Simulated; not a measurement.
# Tl2Ti2O6, r2SCAN: a self-consistent calculation at fixed positions

Program: an electronic-structure code (development build), plane waves with its own PAW datasets. The cell is a known structure type with other elements put in, at an estimated volume. It was generated, and needn't be a real material.

## Input

Lengths are in Å, energies in eV and positions fractional. Keys for the starting density, mixing and convergence are left out.

```yaml
crystal:
  lattice:
    - [3.91340526, 0.0, 0.0]
    - [0.0, 7.82681051, 0.0]
    - [0.0, 0.0, 4.182395]
  atoms:
    - { symbol: Tl, position: [0.0, 0.0, 0.0] }
    - { symbol: Tl, position: [0.0, 0.5, 0.0] }
    - { symbol: Ti, position: [0.5, 0.25, 0.541] }
    - { symbol: Ti, position: [0.5, 0.75, 0.541] }
    - { symbol: O, position: [0.5, 0.25, 0.1148] }
    - { symbol: O, position: [0.5, 0.75, 0.1148] }
    - { symbol: O, position: [0.5, 0.0, 0.6208] }
    - { symbol: O, position: [0.5, 0.5, 0.6208] }
    - { symbol: O, position: [0.0, 0.25, 0.6208] }
    - { symbol: O, position: [0.0, 0.75, 0.6208] }
kpoints:
  mp_grid: { grid: [5, 3, 4], shift: [0.5, 0.5, 0.0] }
magnetization:
  spin_polarized: true
scf:
  occupations: { method: fermi_dirac }
hamiltonian:
  pseudopotentials: { kind: paw }
  xc: r2scan
basis:
  ecutwfc: 500
```

## Result

- Free energy: -31343.3827 eV per cell, -3134.3383 eV per atom (its zero depends on the PAW datasets)
- Energy extrapolated to zero smearing: -31343.3337 eV per cell
- Valence electrons: 86
- k-points at the start of the run: 18
- Spin: collinear, with every site's spin moment under 0.01 μB

Electrons near each atom are the smooth valence density's integral over a sphere (radii in Å: Tl 1.40, Ti 1.40, O 0.95). The spheres may overlap, only waves up to 11 Å⁻¹ are summed, and the values aren't ionic charges.

| Atom | Electrons |
|---|---|
| Tl 1 | 11.07 |
| Tl 2 | 11.07 |
| Ti 3 | 11.87 |
| Ti 4 | 11.87 |
| O 5 | 5.68 |
| O 6 | 5.68 |
| O 7 | 5.70 |
| O 8 | 5.70 |
| O 9 | 5.70 |
| O 10 | 5.70 |

Long-wave Fourier components of the smooth valence density, as its integral over the cell times exp(-iG·r), in electrons:

| h k l | d, Å | Re | Im |
|---|---|---|---|
| 0 0 1 | 4.182 | -6.30 | 11.9 |
| 1 0 0 | 3.913 | -9.85 | 0.00 |
| 0 2 0 | 3.913 | -9.86 | 0.00 |
| 1 0 1 | 2.858 | 19.9 | 2.29 |
| 1 0 -1 | 2.858 | 19.9 | -2.29 |
| 0 2 1 | 2.858 | 19.9 | 2.28 |
| 0 2 -1 | 2.858 | 19.9 | -2.28 |
| 1 2 0 | 2.767 | 17.4 | 0.00 |
| 1 -2 0 | 2.767 | 17.4 | 0.00 |
| 1 2 1 | 2.308 | 14.9 | -11.9 |
| 1 2 -1 | 2.308 | 14.9 | 11.9 |
| 1 -2 1 | 2.308 | 14.9 | -11.9 |
| 1 -2 -1 | 2.308 | 14.9 | 11.9 |
| 0 0 2 | 2.091 | 18.7 | -24.3 |

This state isn't known to be the ground state.
